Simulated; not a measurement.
# CoO2H, a composed functional: a self-consistent calculation at fixed positions

Program: an electronic-structure code (development build), plane waves with its own PAW datasets. The cell matches entry 9009884 of the Crystallography Open Database, at 1.010 times its volume per atom.

## Input

Lengths are in Å, energies in eV and positions fractional. Keys for the starting density, mixing and convergence are left out.

```yaml
crystal:
  lattice:
    - [1.43042582, 0.82585391, 4.39847661]
    - [-1.43042582, 0.82585391, 4.39847661]
    - [0.0, -1.65171786, 4.39847661]
  atoms:
    - { symbol: Co, position: [0.0, 0.0, 0.0], spin: 3.0 }
    - { symbol: O, position: [0.4051, 0.4051, 0.4051] }
    - { symbol: O, position: [0.5949, 0.5949, 0.5949] }
    - { symbol: H, position: [0.5, 0.5, 0.5] }
kpoints:
  mp_grid: { grid: [5, 5, 5], shift: [0, 0, 0] }
magnetization:
  spin_polarized: true
scf:
  occupations: { method: fermi_dirac, width: 0.0621 }
hamiltonian:
  pseudopotentials: { kind: paw }
  xc:
    exchange: pbe
    correlation: pbe
    exx: { coeff: 0.204, omega: 0.156 }
basis:
  ecutwfc: 420
```

## Result

The hybrid ran on the mesh above. Its free energy and density were then corrected to a 7×7×7 mesh, by adding the change that a PBE run showed between the two meshes.

- Free energy: -6274.6376 eV per cell, -1568.6594 eV per atom (its zero depends on the PAW datasets)
- Valence electrons: 30
- k-points at the start of the run: 19
- Spin: collinear, with every site's spin moment under 0.01 μB

Electrons near each atom are the smooth valence density's integral over a sphere (radii in Å: Co 1.39, O 0.95, H 0.66). The spheres may overlap, only waves up to 11 Å⁻¹ are summed, and the values aren't ionic charges.

| Atom | Electrons |
|---|---|
| Co 1 | 17.91 |
| O 2 | 5.82 |
| O 3 | 5.82 |
| H 4 | 0.73 |

Long-wave Fourier components of the smooth valence density, as its integral over the cell times exp(-iG·r), in electrons:

| h k l | d, Å | Re | Im |
|---|---|---|---|
| 1 1 1 | 4.399 | 16.0 | 0.00 |
| 1 0 0 | 2.435 | 4.38 | 0.00 |
| 0 0 1 | 2.435 | 4.38 | 0.00 |
| 0 1 0 | 2.435 | 4.38 | 0.00 |
| 1 0 1 | 2.319 | 13.8 | 0.00 |
| 0 1 1 | 2.319 | 13.8 | 0.00 |
| 1 1 0 | 2.319 | 13.8 | 0.00 |
| 2 2 2 | 2.199 | 4.42 | 0.00 |
| 2 1 1 | 1.981 | 5.45 | 0.00 |
| 1 1 2 | 1.981 | 5.45 | 0.00 |
| 1 2 1 | 1.981 | 5.45 | 0.00 |
| 2 1 2 | 1.806 | 13.5 | 0.00 |
| 1 2 2 | 1.806 | 13.5 | 0.00 |
| 2 2 1 | 1.806 | 13.5 | 0.00 |

This state isn't known to be the ground state.
